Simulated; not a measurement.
# As2Li2Bi6, r2SCAN: a self-consistent calculation at fixed positions

Program: an electronic-structure code (development build), plane waves with its own PAW datasets. The cell is a known structure type with other elements put in, then strained and with its atoms displaced. It was generated, and needn't be a real material.

## Input

Lengths are in Å, energies in eV and positions fractional. Keys for the starting density, mixing and convergence are left out.

```yaml
crystal:
  lattice:
    - [3.385053, 5.572654, -0.006439]
    - [-3.112396, 5.415235, -0.009402]
    - [-0.087967, -3.67164, 6.234466]
  atoms:
    - { symbol: As, position: [0.319876, 0.346783, 0.023494] }
    - { symbol: As, position: [0.641937, 0.662193, 0.960689] }
    - { symbol: Li, position: [0.115965, 0.151646, 0.414661] }
    - { symbol: Li, position: [0.859924, 0.839653, 0.586886] }
    - { symbol: Bi, position: [0.3152, 0.558433, 0.795293] }
    - { symbol: Bi, position: [0.92094, 0.295432, 0.779455] }
    - { symbol: Bi, position: [0.553929, 0.910708, 0.770303] }
    - { symbol: Bi, position: [0.702621, 0.451564, 0.234335] }
    - { symbol: Bi, position: [0.050022, 0.677485, 0.190124] }
    - { symbol: Bi, position: [0.460546, 0.033049, 0.208256] }
kpoints:
  mp_grid: { grid: [4, 4, 3], shift: [0.5, 0.0, 0.0] }
magnetization:
  spin_polarized: false
scf:
  occupations: { method: fermi_dirac }
  lower_state_search: "off"
hamiltonian:
  pseudopotentials: { kind: paw }
  xc: r2scan
basis:
  ecutwfc: 500
```

## Result

- Free energy: -84589.0498 eV per cell, -8458.9050 eV per atom (its zero depends on the PAW datasets)
- Energy extrapolated to zero smearing: -84588.9471 eV per cell
- Valence electrons: 126
- k-points at the start of the run: 24
- Spin: not polarised

Electrons near each atom are the smooth valence density's integral over a sphere (radii in Å: As 1.40, Li 1.40, Bi 1.40). The spheres may overlap, only waves up to 11 Å⁻¹ are summed, and the values aren't ionic charges.

| Atom | Electrons |
|---|---|
| As 1 | 15.18 |
| As 2 | 15.74 |
| Li 3 | 2.75 |
| Li 4 | 2.83 |
| Bi 5 | 13.33 |
| Bi 6 | 13.18 |
| Bi 7 | 13.26 |
| Bi 8 | 13.11 |
| Bi 9 | 13.30 |
| Bi 10 | 13.21 |

Long-wave Fourier components of the smooth valence density, as its integral over the cell times exp(-iG·r), in electrons:

| h k l | d, Å | Re | Im |
|---|---|---|---|
| 0 0 1 | 6.229 | 38.5 | 1.88 |
| 1 0 0 | 5.461 | -19.6 | 2.18 |
| 1 1 -1 | 5.271 | -20.1 | -2.39 |
| 0 1 0 | 5.248 | -20.6 | 4.29 |
| 1 0 -1 | 4.875 | -15.8 | -1.88 |
| 1 1 0 | 4.727 | -18.6 | -5.13 |
| 0 1 -1 | 4.726 | -16.4 | 2.47 |
| 1 0 1 | 3.615 | -14.2 | -5.92 |
| 1 1 -2 | 3.563 | -19.7 | -0.76 |
| 0 1 1 | 3.549 | -17.3 | 2.59 |
| 2 1 -1 | 3.257 | -1.13 | 2.56 |
| 1 -1 0 | 3.246 | -0.03 | 6.20 |
| 1 0 -2 | 3.128 | 1.83 | -2.28 |
| 1 2 -1 | 3.123 | 4.20 | -1.22 |

This state isn't known to be the ground state.
